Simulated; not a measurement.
# Mn3S2Ti2, r2SCAN +U: a self-consistent calculation at fixed positions

Program: an electronic-structure code (development build), plane waves with its own PAW datasets. The cell is a known structure type with other elements put in, at an estimated volume. It was generated, and needn't be a real material.

## Input

Lengths are in Å, energies in eV and positions fractional. Keys for the starting density, mixing and convergence are left out.

```yaml
crystal:
  lattice:
    - [2.59673539, 4.49767331, 0.0]
    - [-2.59673539, 4.49767331, 0.0]
    - [0.0, -2.99844516, 4.24190619]
  atoms:
    - { symbol: Mn, position: [0.0, 0.0, 0.5] }
    - { symbol: Mn, position: [0.5, 0.0, 0.5] }
    - { symbol: Mn, position: [0.0, 0.5, 0.5] }
    - { symbol: S, position: [0.283, 0.283, 0.849] }
    - { symbol: S, position: [0.717, 0.717, 0.151] }
    - { symbol: Ti, position: [0.5, 0.5, 0.5] }
    - { symbol: Ti, position: [0.0, 0.0, 0.0] }
kpoints:
  mp_grid: { grid: [4, 4, 4], shift: [0.0, 0.0, 0.0] }
magnetization:
  spin_polarized: true
scf:
  occupations: { method: fermi_dirac }
hamiltonian:
  pseudopotentials: { kind: paw }
  xc: r2scan
  hubbard:
    projectors: all-electron-ortho-atomic
    sites: [{ species: Mn, l: d, u_eff: 3.29 }]
basis:
  ecutwfc: 500
```

## Result

- Free energy: -18526.8438 eV per cell, -2646.6920 eV per atom (its zero depends on the PAW datasets)
- Energy extrapolated to zero smearing: -18526.7847 eV per cell
- Valence electrons: 81
- k-points at the start of the run: 13
- Spin: collinear
- Total spin moment of the cell: about 6.0 μB

Electrons near each atom are the smooth valence density's integral over a sphere (radii in Å: Mn 1.40, S 1.32, Ti 1.40). The spheres may overlap, only waves up to 11 Å⁻¹ are summed, and the values aren't ionic charges. The spin moments are the program's own, from other spheres that don't overlap.

| Atom | Electrons | Spin moment, μB |
|---|---|---|
| Mn 1 | 15.38 | 2.97 |
| Mn 2 | 15.38 | 2.97 |
| Mn 3 | 15.38 | 2.97 |
| S 4 | 5.93 | -0.02 |
| S 5 | 5.93 | -0.02 |
| Ti 6 | 10.98 | -1.32 |
| Ti 7 | 10.95 | -1.39 |

Long-wave Fourier components of the smooth valence density, as its integral over the cell times exp(-iG·r), in electrons:

| h k l | d, Å | Re | Im |
|---|---|---|---|
| 0 0 1 | 4.242 | -32.5 | 0.00 |
| 0 1 0 | 4.241 | 10.7 | 0.00 |
| 1 0 0 | 4.241 | 10.7 | 0.00 |
| 1 1 -1 | 4.241 | 10.7 | 0.00 |
| 0 1 -1 | 3.673 | -1.13 | 0.00 |
| 1 0 -1 | 3.673 | -1.13 | 0.00 |
| 1 1 0 | 3.673 | -1.13 | 0.00 |
| 1 1 -2 | 2.597 | 6.03 | 0.00 |
| 0 1 1 | 2.597 | 6.03 | 0.00 |
| 1 0 1 | 2.597 | 6.03 | 0.00 |
| 1 2 -1 | 2.597 | 7.38 | 0.00 |
| 1 -1 0 | 2.597 | 7.38 | 0.00 |
| 2 1 -1 | 2.597 | 7.38 | 0.00 |
| 0 1 -2 | 2.215 | 5.87 | 0.00 |

This state isn't known to be the ground state.
